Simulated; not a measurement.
# Te4K4Na4, PBEsol: a self-consistent calculation at fixed positions

Program: an electronic-structure code (development build), plane waves with its own PAW datasets. The cell is a known structure type with other elements put in, at an estimated volume, with no exact symmetry. It was generated, and needn't be a real material.

## Input

Lengths are in Å, energies in eV and positions fractional. Keys for the starting density, mixing and convergence are left out.

```yaml
crystal:
  lattice:
    - [8.46334209, 0.02650909, 0.05853995]
    - [0.01597222, 5.07303685, -0.04972876]
    - [0.06365043, -0.08974225, 9.04966756]
  atoms:
    - { symbol: Te, position: [0.296156, 0.268861, 0.918805] }
    - { symbol: Te, position: [0.222866, 0.748613, 0.388259] }
    - { symbol: Te, position: [0.777025, 0.258509, 0.596688] }
    - { symbol: Te, position: [0.720693, 0.67959, 0.084399] }
    - { symbol: K, position: [0.023713, 0.226388, 0.18143] }
    - { symbol: K, position: [0.503049, 0.763246, 0.7146] }
    - { symbol: K, position: [0.498748, 0.256767, 0.31496] }
    - { symbol: K, position: [0.972068, 0.791745, 0.794737] }
    - { symbol: Na, position: [0.152665, 0.214701, 0.558851] }
    - { symbol: Na, position: [0.343151, 0.753102, 0.06233] }
    - { symbol: Na, position: [0.650398, 0.247372, 0.925906] }
    - { symbol: Na, position: [0.847684, 0.723183, 0.415904] }
kpoints:
  mp_grid: { grid: [2, 4, 2], shift: [0.5, 0.0, 0.5] }
magnetization:
  spin_polarized: false
scf:
  occupations: { method: fermi_dirac }
  lower_state_search: "off"
hamiltonian:
  pseudopotentials: { kind: paw }
  xc: pbesol
basis:
  ecutwfc: 420
```

## Result

- Free energy: -39584.8283 eV per cell, -3298.7357 eV per atom (its zero depends on the PAW datasets)
- Energy extrapolated to zero smearing: -39584.8283 eV per cell
- Valence electrons: 136
- k-points at the start of the run: 8
- Spin: not polarised

Electrons near each atom are the smooth valence density's integral over a sphere (radii in Å: Te 1.40, K 1.40, Na 1.40). The spheres may overlap, only waves up to 11 Å⁻¹ are summed, and the values aren't ionic charges.

| Atom | Electrons |
|---|---|
| Te 1 | 14.21 |
| Te 2 | 14.19 |
| Te 3 | 14.19 |
| Te 4 | 14.20 |
| K 5 | 7.84 |
| K 6 | 7.83 |
| K 7 | 7.84 |
| K 8 | 7.84 |
| Na 9 | 8.29 |
| Na 10 | 8.36 |
| Na 11 | 8.39 |
| Na 12 | 8.28 |

Long-wave Fourier components of the smooth valence density, as the integral over the cell of the density times exp(-iG·r), in electrons:

| h k l | d, Å | Re | Im |
|---|---|---|---|
| 0 0 1 | 9.048 | 3.14 | -1.16 |
| 1 0 0 | 8.463 | -2.08 | 0.48 |
| 1 0 1 | 6.224 | -22.1 | -2.68 |
| 1 0 -1 | 6.138 | -11.0 | 1.37 |
| 0 1 0 | 5.072 | -4.25 | -1.27 |
| 0 0 2 | 4.524 | 17.9 | 3.06 |
| 0 1 -1 | 4.462 | -19.7 | -3.96 |
| 0 1 1 | 4.388 | 10.4 | 4.90 |
| 1 1 0 | 4.363 | 3.33 | -4.97 |
| 1 -1 0 | 4.338 | 4.00 | -8.21 |
| 2 0 0 | 4.231 | -29.6 | 2.26 |
| 1 0 2 | 4.013 | 21.1 | -4.71 |
| 1 0 -2 | 3.966 | -23.5 | 3.07 |
| 1 -1 1 | 3.949 | 13.9 | 0.17 |

This state isn't known to be the ground state.
